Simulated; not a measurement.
# CaSnB2F6, a composed functional: a self-consistent calculation at fixed positions

Program: an electronic-structure code (development build), plane waves with its own PAW datasets. The cell is a known structure type with other elements put in, at an estimated volume. It was generated, and needn't be a real material.

## Input

Lengths are in Å, energies in eV and positions fractional. Keys for the starting density, mixing and convergence are left out.

```yaml
crystal:
  lattice:
    - [2.531802, 4.385209, 0.0]
    - [-2.531802, 4.385209, 0.0]
    - [-2.531802, 1.461733, 5.586851]
  atoms:
    - { symbol: Ca, position: [0.0, 0.0, 0.0] }
    - { symbol: Sn, position: [0.5, 0.0, 0.5] }
    - { symbol: B, position: [0.2395, 0.521, 0.7185] }
    - { symbol: B, position: [0.7605, 0.479, 0.2815] }
    - { symbol: F, position: [0.508, 0.219, 0.7251] }
    - { symbol: F, position: [0.273, 0.7829, 0.7251] }
    - { symbol: F, position: [0.9441, 0.5479, 0.7251] }
    - { symbol: F, position: [0.492, 0.781, 0.2749] }
    - { symbol: F, position: [0.727, 0.2171, 0.2749] }
    - { symbol: F, position: [0.0559, 0.4521, 0.2749] }
kpoints:
  mp_grid: { grid: [4, 5, 3], shift: [0.0, 0.0, 0.5] }
magnetization:
  spin_polarized: false
scf:
  occupations: { method: methfessel_paxton, width: 0.013 }
  lower_state_search: "off"
hamiltonian:
  pseudopotentials: { kind: paw }
  xc:
    exchange: { pbe: { weight: 1.0, kappa: 0.999, mu: 0.2434 } }
    correlation: pbesol
basis:
  ecutwfc: 420
```

## Result

- Free energy: -13071.9056 eV per cell, -1307.1906 eV per atom (its zero depends on the PAW datasets)
- Energy extrapolated to zero smearing: -13071.9056 eV per cell
- Valence electrons: 72
- k-points at the start of the run: 31
- Spin: not polarised

Electrons near each atom are the smooth valence density's integral over a sphere (radii in Å: Ca 1.40, Sn 1.40, B 1.15, F 0.96). The spheres may overlap, only waves up to 11 Å⁻¹ are summed, and the values aren't ionic charges.

| Atom | Electrons |
|---|---|
| Ca 1 | 8.43 |
| Sn 2 | 12.57 |
| B 3 | 4.69 |
| B 4 | 4.69 |
| F 5 | 6.85 |
| F 6 | 6.86 |
| F 7 | 6.86 |
| F 8 | 6.85 |
| F 9 | 6.86 |
| F 10 | 6.86 |

Long-wave Fourier components of the smooth valence density, as its integral over the cell times exp(-iG·r), in electrons:

| h k l | d, Å | Re | Im |
|---|---|---|---|
| 0 0 1 | 5.587 | -10.5 | 0.00 |
| 0 1 1 | 4.242 | -5.46 | 0.00 |
| 1 0 0 | 4.242 | -5.45 | 0.00 |
| 1 1 0 | 4.242 | -5.46 | 0.00 |
| 0 1 0 | 3.885 | 6.38 | 0.00 |
| 1 0 -1 | 3.885 | 6.37 | 0.00 |
| 1 1 1 | 3.885 | 6.38 | 0.00 |
| 0 1 2 | 3.030 | 22.7 | 0.00 |
| 1 0 1 | 3.030 | 22.7 | 0.00 |
| 1 1 -1 | 3.030 | 22.7 | 0.00 |
| 0 0 2 | 2.793 | -18.1 | 0.00 |
| 0 1 -1 | 2.663 | 2.08 | 0.00 |
| 1 0 -2 | 2.663 | 2.08 | 0.00 |
| 1 1 2 | 2.663 | 2.07 | 0.00 |

This state isn't known to be the ground state.
